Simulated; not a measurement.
# F8Rh2Ba2, a composed functional +U: a self-consistent calculation at fixed positions

Program: an electronic-structure code (development build), plane waves with its own PAW datasets. The cell is a known structure type with other elements put in, then strained and with its atoms displaced. It was generated, and needn't be a real material.

## Input

Lengths are in Å, energies in eV and positions fractional. Keys for the starting density, mixing and convergence are left out.

```yaml
crystal:
  lattice:
    - [-5.76415, 0.080553, 0.07587]
    - [-0.05514, -0.007004, 4.217377]
    - [-0.130249, 7.522551, 2.096404]
  atoms:
    - { symbol: F, position: [0.987746, 0.077547, 0.837292] }
    - { symbol: F, position: [0.488432, 0.906574, 0.163565] }
    - { symbol: F, position: [0.281433, 0.675178, 0.656623] }
    - { symbol: F, position: [0.774719, 0.336195, 0.337836] }
    - { symbol: Rh, position: [0.995467, 0.594134, 0.827588] }
    - { symbol: Rh, position: [0.504244, 0.412793, 0.176382] }
    - { symbol: Ba, position: [0.545833, 0.149852, 0.695234] }
    - { symbol: Ba, position: [0.034264, 0.855125, 0.304617] }
    - { symbol: F, position: [0.797053, 0.68959, 0.599371] }
    - { symbol: F, position: [0.299821, 0.309496, 0.393491] }
    - { symbol: F, position: [0.164988, 0.46458, 0.061863] }
    - { symbol: F, position: [0.671031, 0.527492, 0.942201] }
kpoints:
  mp_grid: { grid: [3, 5, 3], shift: [0.5, 0.0, 0.0] }
magnetization:
  spin_polarized: false
scf:
  occupations: { method: fermi_dirac }
  lower_state_search: "off"
hamiltonian:
  pseudopotentials: { kind: paw }
  xc:
    exchange: { pbe: { weight: 1.0, kappa: 0.774, mu: 0.1878 } }
    correlation: { pbe: { weight: 1.0, beta: 0.0858 } }
  hubbard:
    projectors: all-electron-ortho-atomic
    sites: [{ species: Rh, l: d, u_eff: 3.94 }]
basis:
  ecutwfc: 420
```

## Result

- Free energy: -31002.1324 eV per cell, -2583.5110 eV per atom (its zero depends on the PAW datasets)
- Energy extrapolated to zero smearing: -31002.0905 eV per cell
- Valence electrons: 110
- k-points at the start of the run: 23
- Spin: not polarised

Electrons near each atom are the smooth valence density's integral over a sphere (radii in Å: F 0.96, Rh 1.40, Ba 1.40). The spheres may overlap, only waves up to 11 Å⁻¹ are summed, and the values aren't ionic charges.

| Atom | Electrons |
|---|---|
| F 1 | 6.70 |
| F 2 | 6.70 |
| F 3 | 6.71 |
| F 4 | 6.74 |
| Rh 5 | 16.35 |
| Rh 6 | 16.47 |
| Ba 7 | 7.35 |
| Ba 8 | 7.36 |
| F 9 | 6.73 |
| F 10 | 6.74 |
| F 11 | 6.71 |
| F 12 | 6.75 |

Eigenvalues of the Hubbard occupation matrices (for one spin):

- Rh 5 4d: 0.24 0.64 0.99 1.00 1.00
- Rh 6 4d: 0.24 0.63 0.99 1.00 1.00

Long-wave Fourier components of the smooth valence density, as its integral over the cell times exp(-iG·r), in electrons:

| h k l | d, Å | Re | Im |
|---|---|---|---|
| 0 0 1 | 7.524 | 10.3 | -0.74 |
| 1 0 0 | 5.761 | -0.02 | 1.52 |
| 1 0 1 | 4.636 | -3.80 | 22.7 |
| 1 0 -1 | 4.514 | 5.10 | -22.0 |
| 0 1 0 | 4.064 | -27.3 | 0.80 |
| 0 1 1 | 4.056 | -26.8 | 1.04 |
| 0 0 2 | 3.762 | -20.5 | 0.11 |
| 1 1 1 | 3.369 | -0.41 | -13.5 |
| 1 1 0 | 3.349 | 0.42 | 12.3 |
| 1 -1 0 | 3.293 | 0.83 | -13.8 |
| 1 -1 -1 | 3.266 | -0.93 | 13.0 |
| 0 1 -1 | 3.234 | 6.35 | -1.07 |
| 0 1 2 | 3.221 | 4.99 | 0.54 |
| 1 0 2 | 3.191 | -5.42 | 27.5 |

This state isn't known to be the ground state.
